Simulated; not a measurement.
# Ca2H2Br2, PBE: a self-consistent calculation at fixed positions

Program: an electronic-structure code (development build), plane waves with its own PAW datasets. The cell is strained, with displaced atoms. It was generated, and needn't be a real material.

## Input

Lengths are in Å, energies in eV and positions fractional. Keys for the starting density, mixing and convergence are left out.

```yaml
crystal:
  lattice:
    - [3.721749, -0.026058, 0.018819]
    - [-0.026058, 3.599567, 0.214984]
    - [0.038589, 0.440835, 7.957469]
  atoms:
    - { symbol: Ca, position: [0.956219, 0.502555, 0.114516] }
    - { symbol: Ca, position: [0.518426, 0.995627, 0.85077] }
    - { symbol: H, position: [0.016619, 0.985848, 0.996963] }
    - { symbol: H, position: [0.539539, 0.537916, 0.003857] }
    - { symbol: Br, position: [0.969043, 0.545274, 0.672514] }
    - { symbol: Br, position: [0.467848, 0.01551, 0.317463] }
kpoints:
  mp_grid: { grid: [5, 5, 3], shift: [0.5, 0.5, 0.5] }
magnetization:
  spin_polarized: false
scf:
  occupations: { method: fermi_dirac, width: 0.0536 }
  lower_state_search: "off"
hamiltonian:
  pseudopotentials: { kind: paw }
  xc: pbe
basis:
  ecutwfc: 420
```

## Result

- Free energy: -9238.2929 eV per cell, -1539.7155 eV per atom (its zero depends on the PAW datasets)
- Energy extrapolated to zero smearing: -9238.2929 eV per cell
- Valence electrons: 36
- k-points at the start of the run: 38
- Spin: not polarised

Electrons near each atom are the smooth valence density's integral over a sphere (radii in Å: Ca 1.40, H 0.66, Br 1.40). The spheres may overlap, only waves up to 11 Å⁻¹ are summed, and the values aren't ionic charges.

| Atom | Electrons |
|---|---|
| Ca 1 | 8.73 |
| Ca 2 | 8.63 |
| H 3 | 0.74 |
| H 4 | 0.77 |
| Br 5 | 6.15 |
| Br 6 | 6.12 |

Long-wave Fourier components of the smooth valence density, as its integral over the cell times exp(-iG·r), in electrons:

| h k l | d, Å | Re | Im |
|---|---|---|---|
| 0 0 1 | 7.917 | 8.51 | 1.09 |
| 0 0 2 | 3.958 | -4.52 | -0.55 |
| 1 0 0 | 3.721 | -0.18 | 2.67 |
| 0 1 0 | 3.582 | 0.15 | 1.24 |
| 0 1 1 | 3.414 | -2.15 | 2.99 |
| 1 0 1 | 3.382 | -0.08 | -0.78 |
| 1 0 -1 | 3.353 | 1.41 | 4.37 |
| 0 1 -1 | 3.131 | 0.34 | -2.89 |
| 0 1 2 | 2.822 | -1.88 | 14.4 |
| 1 0 2 | 2.727 | 3.98 | -13.3 |
| 1 0 -2 | 2.696 | 0.89 | 13.4 |
| 0 0 3 | 2.639 | -1.92 | -2.21 |
| 1 -1 0 | 2.600 | -12.0 | -2.41 |
| 1 1 0 | 2.561 | -12.1 | -1.20 |

This state isn't known to be the ground state.
